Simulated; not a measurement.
# Dy3N3Au3, PBE: a self-consistent calculation at fixed positions

Program: an electronic-structure code (development build), plane waves with its own PAW datasets. The cell is a known structure type with other elements put in, at an estimated volume. It was generated, and needn't be a real material.

## Input

Lengths are in Å, energies in eV and positions fractional. Keys for the starting density, mixing and convergence are left out.

```yaml
crystal:
  lattice:
    - [3.4784393, 6.02483177, 0.0]
    - [-3.4784393, 6.02483177, 0.0]
    - [0.0, 0.0, 3.5318418]
  atoms:
    - { symbol: Dy, position: [0.585, 0.415, 0.5] }
    - { symbol: Dy, position: [0.415, 0.0, 0.5] }
    - { symbol: Dy, position: [0.0, 0.585, 0.5] }
    - { symbol: "N", position: [0.245, 0.755, 0.0] }
    - { symbol: "N", position: [0.755, 0.0, 0.0] }
    - { symbol: "N", position: [0.0, 0.245, 0.0] }
    - { symbol: Au, position: [0.0, 0.0, 0.5] }
    - { symbol: Au, position: [0.3333, 0.3334, 0.0] }
    - { symbol: Au, position: [0.6667, 0.6666, 0.0] }
kpoints:
  mp_grid: { grid: [3, 3, 5], shift: [0.0, 0.0, 0.5] }
magnetization:
  spin_polarized: true
scf:
  occupations: { method: fermi_dirac }
hamiltonian:
  pseudopotentials: { kind: paw }
  xc: pbe
basis:
  ecutwfc: 420
```

## Result

- Free energy: -72411.9348 eV per cell, -8045.7705 eV per atom (its zero depends on the PAW datasets)
- Energy extrapolated to zero smearing: -72411.6565 eV per cell
- Valence electrons: 132
- k-points at the start of the run: 23 (the crystal's symmetry wasn't imposed)
- Spin: collinear
- Total spin moment of the cell: about 13.7 μB

Electrons near each atom are the smooth valence density's integral over a sphere (radii in Å: Dy 1.40, N 1.02, Au 1.40). The spheres may overlap, only waves up to 11 Å⁻¹ are summed, and the values aren't ionic charges. The spin moments are the program's own, from other spheres that don't overlap.

| Atom | Electrons | Spin moment, μB |
|---|---|---|
| Dy 1 | 17.98 | 4.62 |
| Dy 2 | 17.98 | 4.62 |
| Dy 3 | 17.98 | 4.62 |
| N 4 | 4.43 | -0.10 |
| N 5 | 4.43 | -0.11 |
| N 6 | 4.43 | -0.10 |
| Au 7 | 17.78 | -0.04 |
| Au 8 | 18.18 | -0.01 |
| Au 9 | 18.18 | -0.01 |

Long-wave Fourier components of the smooth valence density, as its integral over the cell times exp(-iG·r), in electrons:

| h k l | d, Å | Re | Im |
|---|---|---|---|
| 0 1 0 | 6.025 | -7.67 | 0.00 |
| 1 0 0 | 6.025 | -7.65 | 0.00 |
| 1 1 0 | 6.025 | -7.65 | 0.00 |
| 0 0 1 | 3.532 | -17.3 | 0.00 |
| 1 -1 0 | 3.478 | 18.7 | -18.9 |
| 1 2 0 | 3.478 | 18.7 | -18.9 |
| 2 1 0 | 3.478 | 18.7 | 18.9 |
| 0 1 1 | 3.047 | -10.9 | 0.00 |
| 0 1 -1 | 3.047 | -10.9 | 0.00 |
| 1 0 1 | 3.047 | -10.9 | 0.00 |
| 1 0 -1 | 3.047 | -10.9 | 0.00 |
| 1 1 1 | 3.047 | -10.9 | 0.00 |
| 1 1 -1 | 3.047 | -10.9 | 0.00 |
| 0 2 0 | 3.012 | 21.4 | 0.00 |

This state isn't known to be the ground state. An open f shell has many self-consistent states, and a run often ends in a higher one.
